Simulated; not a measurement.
# Pd3ErBO3CoNd, r2SCAN: a self-consistent calculation at fixed positions

Program: an electronic-structure code (development build), plane waves with its own PAW datasets. The cell is a stack of two films. It was generated, and needn't be a real material.

## Input

Lengths are in Å, energies in eV and positions fractional. Keys for the starting density, mixing and convergence are left out.

```yaml
crystal:
  lattice:
    - [3.885318, -0.001852, 0.001198]
    - [0.001852, -3.981395, -0.00387]
    - [0.002641, 0.008531, 8.853938]
  atoms:
    - { symbol: Pd, position: [0.216419, 0.581633, 0.150142] }
    - { symbol: Pd, position: [0.208432, 0.088248, 0.401798] }
    - { symbol: Pd, position: [0.725784, 0.586383, 0.40094] }
    - { symbol: Er, position: [0.717682, 0.100671, 0.121954] }
    - { symbol: B, position: [0.283746, 0.59619, 0.386619] }
    - { symbol: O, position: [0.5633, 0.724985, 0.645176] }
    - { symbol: O, position: [0.08161, 0.223252, 0.628606] }
    - { symbol: O, position: [0.549771, 0.229053, 0.83524] }
    - { symbol: Co, position: [0.532978, 0.250056, 0.641297] }
    - { symbol: Nd, position: [0.00993, 0.757915, 0.82712] }
kpoints:
  mp_grid: { grid: [5, 5, 2], shift: [0.0, 0.5, 0.5] }
magnetization:
  spin_polarized: false
scf:
  occupations: { method: fermi_dirac }
  lower_state_search: standard
hamiltonian:
  pseudopotentials: { kind: paw }
  xc: r2scan
basis:
  ecutwfc: 500
```

## Result

- Free energy: -47391.4833 eV per cell, -4739.1483 eV per atom (its zero depends on the PAW datasets)
- Energy extrapolated to zero smearing: -47391.0974 eV per cell
- Valence electrons: 128
- k-points at the start of the run: 25
- Spin: not polarised

Electrons near each atom are the smooth valence density's integral over a sphere (radii in Å: Pd 1.40, Er 1.40, B 1.15, O 0.95, Co 1.39, Nd 1.40). The spheres may overlap, only waves up to 11 Å⁻¹ are summed, and the values aren't ionic charges.

| Atom | Electrons |
|---|---|
| Pd 1 | 17.57 |
| Pd 2 | 17.78 |
| Pd 3 | 17.88 |
| Er 4 | 20.07 |
| B 5 | 3.89 |
| O 6 | 5.69 |
| O 7 | 5.74 |
| O 8 | 5.71 |
| Co 9 | 18.02 |
| Nd 10 | 11.46 |

Long-wave Fourier components of the smooth valence density, as its integral over the cell times exp(-iG·r), in electrons:

| h k l | d, Å | Re | Im |
|---|---|---|---|
| 0 0 1 | 8.854 | -13.9 | -12.2 |
| 0 0 2 | 4.427 | -6.55 | -14.1 |
| 0 1 0 | 3.981 | 1.00 | -12.6 |
| 1 0 0 | 3.885 | -9.68 | 4.74 |
| 0 1 -1 | 3.634 | -2.46 | 4.28 |
| 0 1 1 | 3.628 | 10.6 | 8.71 |
| 1 0 1 | 3.559 | 4.72 | -4.27 |
| 1 0 -1 | 3.557 | 11.0 | 12.4 |
| 0 1 -2 | 2.963 | 20.5 | 0.57 |
| 0 1 2 | 2.958 | -14.3 | -4.42 |
| 0 0 3 | 2.951 | -5.49 | -27.8 |
| 1 0 2 | 2.921 | 6.66 | 17.2 |
| 1 0 -2 | 2.919 | -4.17 | -12.2 |
| 1 1 0 | 2.782 | 4.06 | 17.0 |

This state isn't known to be the ground state.
